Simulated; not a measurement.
# La3In, a composed functional: a self-consistent calculation at fixed positions

Program: an electronic-structure code (development build), plane waves with its own PAW datasets. The cell is strained, with displaced atoms. It was generated, and needn't be a real material.

## Input

Lengths are in Å, energies in eV and positions fractional. Keys for the starting density, mixing and convergence are left out.

```yaml
crystal:
  lattice:
    - [5.14877, 0.092716, 0.067823]
    - [0.092716, 5.185354, -0.014144]
    - [0.067823, -0.014144, 5.027435]
  atoms:
    - { symbol: La, position: [0.973802, 0.51069, 0.521266] }
    - { symbol: La, position: [0.468013, 0.012146, 0.511697] }
    - { symbol: La, position: [0.571947, 0.515571, 0.99491] }
    - { symbol: In, position: [0.97634, 0.98049, 0.990717] }
kpoints:
  mp_grid: { grid: [2, 2, 2], shift: [0, 0, 0] }
magnetization:
  spin_polarized: false
scf:
  occupations: { method: fermi_dirac, width: 0.0515 }
hamiltonian:
  pseudopotentials: { kind: paw }
  xc: { exchange: pbesol, correlation: pbesol, exx: { coeff: 0.3 } }
basis:
  ecutwfc: 420
```

## Result

The hybrid ran on the mesh above. Its free energy and density were then corrected to a 4×4×4 mesh, by adding the change that a PBEsol run showed between the two meshes.

- Free energy: -24140.2678 eV per cell, -6035.0670 eV per atom (its zero depends on the PAW datasets)
- Valence electrons: 46
- k-points at the start of the run: 8
- Spin: not polarised

Electrons near each atom are the smooth valence density's integral over a sphere (radii in Å: La 1.40, In 1.40). The spheres may overlap, only waves up to 11 Å⁻¹ are summed, and the values aren't ionic charges.

| Atom | Electrons |
|---|---|
| La 1 | 8.24 |
| La 2 | 8.18 |
| La 3 | 8.26 |
| In 4 | 11.49 |

Long-wave Fourier components of the smooth valence density, as its integral over the cell times exp(-iG·r), in electrons:

| h k l | d, Å | Re | Im |
|---|---|---|---|
| 0 1 0 | 5.183 | 3.10 | 1.99 |
| 1 0 0 | 5.145 | 3.87 | 4.62 |
| 0 0 1 | 5.026 | 3.27 | 2.39 |
| 1 1 0 | 3.719 | 2.56 | -1.60 |
| 1 0 1 | 3.644 | 3.84 | 4.44 |
| 0 1 -1 | 3.619 | 3.68 | 1.63 |
| 0 1 1 | 3.597 | 3.50 | 1.65 |
| 1 -1 0 | 3.587 | 3.73 | -4.12 |
| 1 0 -1 | 3.548 | 4.28 | 2.96 |
| 1 1 1 | 3.011 | 18.4 | 0.58 |
| 1 1 -1 | 2.968 | 17.9 | 1.10 |
| 1 -1 1 | 2.952 | 18.5 | 0.57 |
| 1 -1 -1 | 2.889 | 17.4 | 0.97 |
| 0 2 0 | 2.591 | 15.0 | 0.17 |

This state isn't known to be the ground state.
